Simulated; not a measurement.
# HoH2, r2SCAN: a self-consistent calculation at fixed positions

Program: an electronic-structure code (development build), plane waves with its own PAW datasets. The cell matches entry 9009018 of the Crystallography Open Database, at 0.971 times its volume per atom.

## Input

Lengths are in Å, energies in eV and positions fractional. Keys for the starting density, mixing and convergence are left out.

```yaml
crystal:
  lattice:
    - [0.0, 2.556882, 2.556882]
    - [2.556882, 0.0, 2.556882]
    - [2.556882, 2.556882, 0.0]
  atoms:
    - { symbol: Ho, position: [0.0, 0.0, 0.0] }
    - { symbol: H, position: [0.25, 0.25, 0.25] }
    - { symbol: H, position: [0.75, 0.75, 0.75] }
kpoints:
  mp_grid: { grid: [6, 6, 6], shift: [0.0, 0.0, 0.0] }
magnetization:
  spin_polarized: false
scf:
  occupations: { method: fermi_dirac }
  lower_state_search: standard
hamiltonian:
  pseudopotentials: { kind: paw }
  xc: r2scan
basis:
  ecutwfc: 500
```

## Result

- Free energy: -11362.0520 eV per cell, -3787.3507 eV per atom (its zero depends on the PAW datasets)
- Energy extrapolated to zero smearing: -11361.8719 eV per cell
- Valence electrons: 23
- k-points at the start of the run: 112 (the crystal's symmetry wasn't imposed)
- Spin: not polarised

Electrons near each atom are the smooth valence density's integral over a sphere (radii in Å: Ho 1.40, H 0.66). The spheres may overlap, only waves up to 11 Å⁻¹ are summed, and the values aren't ionic charges.

| Atom | Electrons |
|---|---|
| Ho 1 | 18.97 |
| H 2 | 0.72 |
| H 3 | 0.72 |

Long-wave Fourier components of the smooth valence density, as its integral over the cell times exp(-iG·r), in electrons:

| h k l | d, Å | Re | Im |
|---|---|---|---|
| 0 0 1 | 2.952 | 13.4 | 0.00 |
| 0 1 0 | 2.952 | 13.4 | 0.00 |
| 1 0 0 | 2.952 | 13.4 | 0.00 |
| 1 1 1 | 2.952 | 13.4 | 0.00 |
| 0 1 1 | 2.557 | 10.6 | 0.00 |
| 1 0 1 | 2.557 | 10.6 | 0.00 |
| 1 1 0 | 2.557 | 10.6 | 0.00 |
| 0 1 -1 | 1.808 | 9.09 | 0.00 |
| 1 0 -1 | 1.808 | 9.10 | 0.00 |
| 1 1 2 | 1.808 | 9.10 | 0.00 |
| 1 2 1 | 1.808 | 9.09 | 0.00 |
| 1 -1 0 | 1.808 | 9.09 | 0.00 |
| 2 1 1 | 1.808 | 9.10 | 0.00 |
| 0 1 2 | 1.542 | 6.33 | 0.00 |

This state isn't known to be the ground state.
